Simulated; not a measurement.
# Fe2Al2, PBE with spin-orbit coupling: a self-consistent calculation at fixed positions

Program: an electronic-structure code (development build), plane waves with its own PAW datasets. The cell is strained, with displaced atoms. It was generated, and needn't be a real material.

## Input

Lengths are in Å, energies in eV and positions fractional. Keys for the starting density, mixing and convergence are left out.

```yaml
crystal:
  lattice:
    - [2.894941, 0.020617, -3.015452]
    - [0.024739, 2.884729, 0.004122]
    - [2.899305, 0.028861, 3.019816]
  atoms:
    - { symbol: Fe, position: [0.016599, 0.472323, 0.493729], spin: 4, spin_axis: [0.69255, 0.00689, 0.72134] }
    - { symbol: Fe, position: [0.515773, 0.48944, 0.005238], spin: 4, spin_axis: [0.69255, 0.00689, 0.72134] }
    - { symbol: Al, position: [0.998799, 0.023723, 0.998511] }
    - { symbol: Al, position: [0.542049, 0.01669, 0.478375] }
kpoints:
  mp_grid: { grid: [4, 6, 4], shift: [0.0, 0.5, 0.5] }
magnetization:
  noncollinear: true
  spin_orbit: true
scf:
  occupations: { method: fermi_dirac, width: 0.0738 }
hamiltonian:
  pseudopotentials: { kind: paw_fr }
  xc: pbe
basis:
  ecutwfc: 420
```

## Result

- Free energy: -10037.3724 eV per cell, -2509.3431 eV per atom (its zero depends on the PAW datasets)
- Energy extrapolated to zero smearing: -10037.3324 eV per cell
- Valence electrons: 38
- k-points at the start of the run: 96
- Spin: spinor wavefunctions
- Total spin moment of the cell: about (1.1, 0.7, 0.8) μB

Electrons near each atom are the smooth valence density's integral over a sphere (radii in Å: Fe 1.40, Al 1.40). The spheres may overlap, only waves up to 11 Å⁻¹ are summed, and the values aren't ionic charges. The spin moments are the program's own, under a smooth weight round each atom that overlaps its neighbours', so an atom can show some of a neighbour's spin and they needn't add up to the total.

| Atom | Electrons | Spin moment (x, y, z), μB |
|---|---|---|
| Fe 1 | 15.94 | 0.58, 0.37, 0.41 |
| Fe 2 | 15.94 | 0.58, 0.38, 0.42 |
| Al 3 | 2.58 | -0.01, -0.01, -0.01 |
| Al 4 | 2.59 | -0.01, -0.01, -0.01 |

Long-wave Fourier components of the smooth valence density, as its integral over the cell times exp(-iG·r), in electrons:

| h k l | d, Å | Re | Im |
|---|---|---|---|
| 0 0 1 | 4.183 | 0.01 | -1.16 |
| 1 0 0 | 4.176 | 0.04 | 0.32 |
| 1 0 -1 | 3.018 | -21.9 | 2.17 |
| 1 0 1 | 2.897 | -21.5 | 2.17 |
| 0 1 0 | 2.884 | -21.3 | -2.86 |
| 0 1 1 | 2.390 | -0.23 | 1.74 |
| 1 1 0 | 2.385 | 0.04 | -0.99 |
| 1 -1 0 | 2.362 | 0.23 | 1.09 |
| 0 1 -1 | 2.359 | -0.03 | 0.34 |
| 0 0 2 | 2.091 | 17.2 | 0.09 |
| 2 0 0 | 2.088 | 16.9 | -3.47 |
| 1 -1 -1 | 2.088 | 16.7 | -3.85 |
| 1 1 -1 | 2.082 | 17.1 | 0.32 |
| 1 1 1 | 2.062 | 16.9 | 0.41 |

This state isn't known to be the ground state.
